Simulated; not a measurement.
# C4Pd4, revPBE with spin-orbit coupling: a self-consistent calculation at fixed positions

Program: an electronic-structure code (development build), plane waves with its own PAW datasets. The cell is a known structure type with other elements put in, at an estimated volume. It was generated, and needn't be a real material.

## Input

Lengths are in Å, energies in eV and positions fractional. Keys for the starting density, mixing and convergence are left out.

```yaml
crystal:
  lattice:
    - [5.32446, 0.0, 0.0]
    - [0.0, 3.167371, 0.0]
    - [-1.505302, 0.0, 4.774211]
  atoms:
    - { symbol: C, position: [0.75, 0.25, 0.25] }
    - { symbol: C, position: [0.25, 0.75, 0.25] }
    - { symbol: C, position: [0.25, 0.75, 0.75] }
    - { symbol: C, position: [0.75, 0.25, 0.75] }
    - { symbol: Pd, position: [0.0, 0.0, 0.0] }
    - { symbol: Pd, position: [0.0, 0.5, 0.5] }
    - { symbol: Pd, position: [0.5, 0.0, 0.5] }
    - { symbol: Pd, position: [0.5, 0.5, 0.0] }
kpoints:
  mp_grid: { grid: [4, 6, 4], shift: [0.5, 0.0, 0.5] }
magnetization:
  noncollinear: true
  spin_orbit: true
scf:
  occupations: { method: fermi_dirac, width: 0.0355 }
hamiltonian:
  pseudopotentials: { kind: paw_fr }
  xc: revpbe
total_charge: -1
basis:
  ecutwfc: 420
```

## Result

- Free energy: -28886.9668 eV per cell, -3610.8709 eV per atom (its zero depends on the PAW datasets)
- Energy extrapolated to zero smearing: -28886.9567 eV per cell
- Valence electrons: 89
- k-points at the start of the run: 32
- Spin: spinor wavefunctions, with every site's spin moment under 0.01 μB

Electrons near each atom are the smooth valence density's integral over a sphere (radii in Å: C 1.06, Pd 1.40). The spheres may overlap, only waves up to 11 Å⁻¹ are summed, and the values aren't ionic charges.

| Atom | Electrons |
|---|---|
| C 1 | 4.56 |
| C 2 | 4.56 |
| C 3 | 4.56 |
| C 4 | 4.56 |
| Pd 5 | 18.66 |
| Pd 6 | 18.66 |
| Pd 7 | 18.66 |
| Pd 8 | 18.66 |

Long-wave Fourier components of the smooth valence density, as its integral over the cell times exp(-iG·r), in electrons:

| h k l | d, Å | Re | Im |
|---|---|---|---|
| 1 1 0 | 2.687 | 8.26 | 0.00 |
| 1 -1 0 | 2.687 | -8.26 | 0.00 |
| 2 0 0 | 2.539 | 32.3 | 0.00 |
| 1 1 -1 | 2.520 | 39.7 | 0.00 |
| 1 -1 -1 | 2.520 | 39.7 | 0.00 |
| 0 0 2 | 2.387 | 30.4 | 0.00 |
| 1 1 1 | 2.197 | 33.6 | 0.00 |
| 1 -1 1 | 2.197 | 33.6 | 0.00 |
| 2 0 -2 | 2.079 | 36.8 | 0.00 |
| 1 1 -2 | 1.945 | -4.76 | 0.00 |
| 1 -1 -2 | 1.945 | 4.76 | 0.00 |
| 1 1 2 | 1.659 | -2.90 | 0.00 |
| 1 -1 2 | 1.659 | 2.90 | 0.00 |
| 0 2 0 | 1.584 | 16.4 | 0.00 |

This state isn't known to be the ground state.
